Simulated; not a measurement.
# PbFCa, BLYP: a self-consistent calculation at fixed positions

Program: an electronic-structure code (development build), plane waves with its own PAW datasets. The system is an isolated atom, molecule or cluster in a periodic box.

## Input

Lengths are in Å, energies in eV and positions fractional. Keys for the starting density, mixing and convergence are left out.

```yaml
crystal:
  lattice:
    - [18.494304, 0.0, 0.0]
    - [0.0, 18.494304, 0.0]
    - [0.0, 0.0, 18.494304]
  atoms:
    - { symbol: Pb, position: [0.5, 0.5, 0.5] }
    - { symbol: F, position: [0.5, 0.391375565, 0.5] }
    - { symbol: Ca, position: [0.5, 0.28275113, 0.5] }
kpoints:
  mp_grid: { grid: [1, 1, 1], shift: [0.0, 0.0, 0.0] }
magnetization:
  spin_polarized: false
scf:
  occupations: { method: gaussian, width: 0.026 }
  lower_state_search: "off"
hamiltonian:
  pseudopotentials: { kind: paw }
  xc: blyp
basis:
  ecutwfc: 420
```

## Result

- Free energy: -14566.0839 eV per cell, -4855.3613 eV per atom (its zero depends on the PAW datasets)
- Energy extrapolated to zero smearing: -14566.0647 eV per cell
- Valence electrons: 31
- k-points at the start of the run: 1
- Spin: not polarised

Electrons near each atom are the smooth valence density's integral over a sphere (radii in Å: Pb 1.40, F 0.96, Ca 1.40). The spheres may overlap, only waves up to 11 Å⁻¹ are summed, and the values aren't ionic charges.

| Atom | Electrons |
|---|---|
| Pb 1 | 12.00 |
| F 2 | 6.78 |
| Ca 3 | 8.46 |

Long-wave Fourier components of the smooth valence density, as its integral over the cell times exp(-iG·r), in electrons:

| h k l | d, Å | Re | Im |
|---|---|---|---|
| 0 0 1 | 18.494 | -30.4 | 0.00 |
| 0 1 0 | 18.494 | -21.1 | -13.9 |
| 1 0 0 | 18.494 | -30.4 | 0.00 |
| 0 1 1 | 13.077 | 20.7 | 13.7 |
| 0 1 -1 | 13.077 | 20.7 | 13.7 |
| 1 0 1 | 13.077 | 29.8 | 0.00 |
| 1 0 -1 | 13.077 | 29.8 | 0.00 |
| 1 1 0 | 13.077 | 20.7 | 13.7 |
| 1 -1 0 | 13.077 | 20.7 | -13.7 |
| 1 1 1 | 10.678 | -20.4 | -13.4 |
| 1 1 -1 | 10.678 | -20.4 | -13.4 |
| 1 -1 1 | 10.678 | -20.4 | 13.4 |
| 1 -1 -1 | 10.678 | -20.4 | 13.4 |
| 0 0 2 | 9.247 | 28.7 | 0.00 |

This state isn't known to be the ground state.
